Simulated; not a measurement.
# S2Na2K2, PBE0: a self-consistent calculation at fixed positions

Program: an electronic-structure code (development build), plane waves with its own PAW datasets. The cell is a known structure type with other elements put in, then strained and with its atoms displaced. It was generated, and needn't be a real material.

## Input

Lengths are in Å, energies in eV and positions fractional. Keys for the starting density, mixing and convergence are left out.

```yaml
crystal:
  lattice:
    - [4.720481, 0.067784, 0.027329]
    - [0.067784, 4.989339, 0.102732]
    - [0.044533, 0.167406, 7.636947]
  atoms:
    - { symbol: S, position: [0.235813, 0.263212, 0.208289] }
    - { symbol: S, position: [0.787029, 0.699684, 0.79905] }
    - { symbol: Na, position: [0.726543, 0.258826, 0.037579] }
    - { symbol: Na, position: [0.240389, 0.692315, 0.989431] }
    - { symbol: K, position: [0.267817, 0.257025, 0.648072] }
    - { symbol: K, position: [0.721934, 0.794756, 0.363398] }
kpoints:
  mp_grid: { grid: [2, 2, 1], shift: [0, 0, 0] }
magnetization:
  spin_polarized: false
scf:
  occupations: { method: fermi_dirac }
hamiltonian:
  pseudopotentials: { kind: paw }
  xc: pbe0
basis:
  ecutwfc: 420
```

## Result

The hybrid ran on the mesh above. Its free energy and density were then corrected to a 4×4×3 mesh, by adding the change that a PBE run showed between the two meshes.

- Free energy: -7863.1482 eV per cell, -1310.5247 eV per atom (its zero depends on the PAW datasets)
- Valence electrons: 48
- k-points at the start of the run: 4
- Spin: not polarised

Electrons near each atom are the smooth valence density's integral over a sphere (radii in Å: S 1.32, Na 1.40, K 1.40). The spheres may overlap, only waves up to 11 Å⁻¹ are summed, and the values aren't ionic charges.

| Atom | Electrons |
|---|---|
| S 1 | 5.27 |
| S 2 | 5.25 |
| Na 3 | 8.33 |
| Na 4 | 8.35 |
| K 5 | 7.80 |
| K 6 | 7.80 |

Long-wave Fourier components of the smooth valence density, as the integral over the cell of the density times exp(-iG·r), in electrons:

| h k l | d, Å | Re | Im |
|---|---|---|---|
| 0 0 1 | 7.631 | 9.75 | -1.09 |
| 0 1 0 | 4.984 | -3.50 | -0.99 |
| 1 0 0 | 4.719 | -1.10 | -0.25 |
| 0 1 1 | 4.256 | -5.00 | -2.95 |
| 0 1 -1 | 4.095 | -4.14 | 2.18 |
| 1 0 1 | 4.033 | 4.97 | 0.70 |
| 1 0 -1 | 3.994 | -3.20 | -1.51 |
| 0 0 2 | 3.816 | 4.49 | -1.85 |
| 1 1 0 | 3.475 | -4.65 | 4.70 |
| 1 -1 0 | 3.381 | 3.07 | 1.59 |
| 1 1 1 | 3.208 | 17.8 | 1.14 |
| 1 1 -1 | 3.119 | 17.7 | 3.77 |
| 1 -1 -1 | 3.115 | -21.1 | -2.28 |
| 0 1 2 | 3.094 | -18.7 | 2.38 |

This state isn't known to be the ground state.
